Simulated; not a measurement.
# Sr3Be2O8, PBEsol: a self-consistent calculation at fixed positions

Program: an electronic-structure code (development build), plane waves with its own PAW datasets. The cell is a known structure type with other elements put in, then strained and with its atoms displaced. It was generated, and needn't be a real material.

## Input

Lengths are in Å, energies in eV and positions fractional. Keys for the starting density, mixing and convergence are left out.

```yaml
crystal:
  lattice:
    - [2.75961, 4.743526, -0.078929]
    - [-2.707529, 4.713458, -0.040417]
    - [-0.06403, -3.23583, 6.670098]
  atoms:
    - { symbol: Sr, position: [0.016281, 0.986478, 0.017953] }
    - { symbol: Sr, position: [0.209068, 0.233493, 0.604382] }
    - { symbol: Sr, position: [0.800161, 0.806886, 0.38585] }
    - { symbol: Be, position: [0.376447, 0.393428, 0.204473] }
    - { symbol: Be, position: [0.596816, 0.589076, 0.785535] }
    - { symbol: O, position: [0.310849, 0.335819, 0.977831] }
    - { symbol: O, position: [0.691548, 0.663121, 0.012398] }
    - { symbol: O, position: [0.758086, 0.199661, 0.668346] }
    - { symbol: O, position: [0.736702, 0.733095, 0.700761] }
    - { symbol: O, position: [0.243037, 0.74014, 0.693864] }
    - { symbol: O, position: [0.267638, 0.762348, 0.326848] }
    - { symbol: O, position: [0.7872, 0.248249, 0.317081] }
    - { symbol: O, position: [0.244521, 0.3204, 0.339175] }
kpoints:
  mp_grid: { grid: [4, 4, 3], shift: [0.5, 0.0, 0.5] }
magnetization:
  spin_polarized: false
scf:
  occupations: { method: fermi_dirac }
  lower_state_search: "off"
hamiltonian:
  pseudopotentials: { kind: paw }
  xc: pbesol
basis:
  ecutwfc: 420
```

## Result

- Free energy: -15144.4805 eV per cell, -1164.9600 eV per atom (its zero depends on the PAW datasets)
- Energy extrapolated to zero smearing: -15144.1432 eV per cell
- Valence electrons: 82
- k-points at the start of the run: 24
- Spin: not polarised

Electrons near each atom are the smooth valence density's integral over a sphere (radii in Å: Sr 1.40, Be 1.31, O 0.95). The spheres may overlap, only waves up to 11 Å⁻¹ are summed, and the values aren't ionic charges.

| Atom | Electrons |
|---|---|
| Sr 1 | 8.00 |
| Sr 2 | 8.17 |
| Sr 3 | 8.14 |
| Be 4 | 3.92 |
| Be 5 | 4.24 |
| O 6 | 5.53 |
| O 7 | 5.53 |
| O 8 | 5.43 |
| O 9 | 5.44 |
| O 10 | 5.47 |
| O 11 | 5.46 |
| O 12 | 5.44 |
| O 13 | 5.53 |

Long-wave Fourier components of the smooth valence density, as its integral over the cell times exp(-iG·r), in electrons:

| h k l | d, Å | Re | Im |
|---|---|---|---|
| 0 0 1 | 6.628 | -7.02 | -0.25 |
| 1 1 -1 | 4.625 | 0.35 | -0.24 |
| 1 0 0 | 4.599 | 5.94 | -1.07 |
| 0 1 0 | 4.583 | 1.46 | 0.77 |
| 1 0 -1 | 4.331 | 0.24 | 2.48 |
| 0 1 -1 | 4.258 | 0.60 | 2.29 |
| 1 1 0 | 4.228 | -0.08 | 2.61 |
| 1 1 -2 | 3.469 | -3.24 | 1.63 |
| 0 1 1 | 3.418 | -3.52 | 2.28 |
| 1 0 1 | 3.394 | -2.83 | -1.29 |
| 0 0 2 | 3.314 | -2.50 | 1.33 |
| 1 0 -2 | 3.088 | 1.81 | -1.26 |
| 0 1 -2 | 3.040 | 3.95 | -0.50 |
| 1 1 1 | 3.006 | 3.89 | -3.00 |

This state isn't known to be the ground state.
